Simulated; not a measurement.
# CoBr2, a composed functional: a self-consistent calculation at fixed positions

Program: an electronic-structure code (development build), plane waves with its own PAW datasets. The cell is a known structure type with other elements put in, then strained and with its atoms displaced. It was generated, and needn't be a real material.

## Input

Lengths are in Å, energies in eV and positions fractional. Keys for the starting density, mixing and convergence are left out.

```yaml
crystal:
  lattice:
    - [1.773851, 3.153159, 0.013241]
    - [-1.762583, 3.146654, -0.061294]
    - [0.125166, -0.046589, 6.134246]
  atoms:
    - { symbol: Co, position: [0.988595, 0.04598, 0.979935] }
    - { symbol: Br, position: [0.316567, 0.417311, 0.249173] }
    - { symbol: Br, position: [0.632759, 0.742393, 0.771171] }
kpoints:
  mp_grid: { grid: [6, 6, 3], shift: [0.5, 0.5, 0.0] }
magnetization:
  spin_polarized: false
scf:
  occupations: { method: fermi_dirac }
  lower_state_search: "off"
hamiltonian:
  pseudopotentials: { kind: paw }
  xc: { exchange: { b88: 0.49, rpw86: 0.51 }, correlation: pbesol }
basis:
  ecutwfc: 420
```

## Result

- Free energy: -10774.9694 eV per cell, -3591.6565 eV per atom (its zero depends on the PAW datasets)
- Energy extrapolated to zero smearing: -10774.8892 eV per cell
- Valence electrons: 31
- k-points at the start of the run: 54
- Spin: not polarised

Electrons near each atom are the smooth valence density's integral over a sphere (radii in Å: Co 1.39, Br 1.40). The spheres may overlap, only waves up to 11 Å⁻¹ are summed, and the values aren't ionic charges.

| Atom | Electrons |
|---|---|
| Co 1 | 16.48 |
| Br 2 | 6.04 |
| Br 3 | 6.16 |

Long-wave Fourier components of the smooth valence density, as the integral over the cell of the density times exp(-iG·r), in electrons:

| h k l | d, Å | Re | Im |
|---|---|---|---|
| 0 0 1 | 6.130 | 16.2 | 1.86 |
| 1 1 0 | 3.150 | 10.1 | -1.89 |
| 1 0 0 | 3.088 | 9.50 | 0.39 |
| 0 1 0 | 3.077 | 9.49 | -2.13 |
| 0 0 2 | 3.065 | 6.54 | 3.95 |
| 1 1 -1 | 2.819 | 6.96 | -2.81 |
| 0 1 -1 | 2.799 | 14.7 | -6.60 |
| 1 0 1 | 2.790 | 7.59 | 1.97 |
| 1 1 1 | 2.784 | 15.9 | -2.73 |
| 1 0 -1 | 2.726 | 15.5 | 0.13 |
| 0 1 1 | 2.703 | 8.31 | 0.29 |
| 0 1 -2 | 2.220 | 10.4 | -5.97 |
| 1 1 -2 | 2.214 | 9.99 | -4.90 |
| 1 0 2 | 2.207 | 10.9 | 3.37 |

This state isn't known to be the ground state. Spin polarisation was switched off, and a magnetic state may lie much lower.
